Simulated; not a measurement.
# Mo4Se8Ga, PBE: a self-consistent calculation at fixed positions

Program: an electronic-structure code (development build), plane waves with its own PAW datasets. The cell is strained, with displaced atoms. It was generated, and needn't be a real material.

## Input

Lengths are in Å, energies in eV and positions fractional. Keys for the starting density, mixing and convergence are left out.

```yaml
crystal:
  lattice:
    - [-0.02107, 5.238173, 5.166834]
    - [5.165951, -0.022506, 5.168269]
    - [5.072954, 5.146612, 0.070491]
  atoms:
    - { symbol: Mo, position: [0.392002, 0.398021, 0.39136] }
    - { symbol: Mo, position: [0.802002, 0.37808, 0.404214] }
    - { symbol: Mo, position: [0.369872, 0.415722, 0.789594] }
    - { symbol: Mo, position: [0.384925, 0.814746, 0.396322] }
    - { symbol: Se, position: [0.641587, 0.601585, 0.664852] }
    - { symbol: Se, position: [0.122768, 0.631657, 0.638446] }
    - { symbol: Se, position: [0.658313, 0.66106, 0.08041] }
    - { symbol: Se, position: [0.652107, 0.071253, 0.634173] }
    - { symbol: Se, position: [0.150952, 0.133391, 0.129515] }
    - { symbol: Se, position: [0.564204, 0.122402, 0.139482] }
    - { symbol: Se, position: [0.162299, 0.150997, 0.558316] }
    - { symbol: Se, position: [0.129535, 0.592856, 0.167523] }
    - { symbol: Ga, position: [0.005658, 0.979219, 0.989372] }
kpoints:
  mp_grid: { grid: [3, 3, 3], shift: [0.5, 0.5, 0.0] }
magnetization:
  spin_polarized: false
scf:
  occupations: { method: fermi_dirac }
  lower_state_search: "off"
hamiltonian:
  pseudopotentials: { kind: paw }
  xc: pbe
basis:
  ecutwfc: 420
```

## Result

- Free energy: -67364.1743 eV per cell, -5181.8596 eV per atom (its zero depends on the PAW datasets)
- Energy extrapolated to zero smearing: -67364.0690 eV per cell
- Valence electrons: 197
- k-points at the start of the run: 14
- Spin: not polarised

Electrons near each atom are the smooth valence density's integral over a sphere (radii in Å: Mo 1.40, Se 1.40, Ga 1.40). The spheres may overlap, only waves up to 11 Å⁻¹ are summed, and the values aren't ionic charges.

| Atom | Electrons |
|---|---|
| Mo 1 | 12.71 |
| Mo 2 | 12.62 |
| Mo 3 | 13.01 |
| Mo 4 | 12.86 |
| Se 5 | 15.05 |
| Se 6 | 15.80 |
| Se 7 | 15.10 |
| Se 8 | 15.11 |
| Se 9 | 15.11 |
| Se 10 | 15.09 |
| Se 11 | 15.18 |
| Se 12 | 15.13 |
| Ga 13 | 11.99 |

Long-wave Fourier components of the smooth valence density, as the integral over the cell of the density times exp(-iG·r), in electrons:

| h k l | d, Å | Re | Im |
|---|---|---|---|
| 0 1 0 | 5.997 | -11.7 | -8.19 |
| 1 0 0 | 5.994 | -13.2 | -16.8 |
| 1 1 1 | 5.963 | -18.6 | 13.2 |
| 0 0 1 | 5.854 | -14.6 | -10.7 |
| 1 0 1 | 5.202 | 3.80 | 3.26 |
| 1 1 0 | 5.132 | 1.52 | 3.26 |
| 0 1 1 | 5.129 | 9.38 | 1.54 |
| 1 -1 0 | 3.693 | 13.5 | -0.30 |
| 2 1 1 | 3.678 | 15.7 | -3.59 |
| 1 2 1 | 3.654 | 11.7 | -1.48 |
| 0 1 -1 | 3.629 | 18.3 | 12.4 |
| 1 1 2 | 3.612 | 15.2 | -0.95 |
| 1 0 -1 | 3.602 | 17.3 | 6.57 |
| 2 0 1 | 3.156 | 24.3 | -18.0 |

This state isn't known to be the ground state.
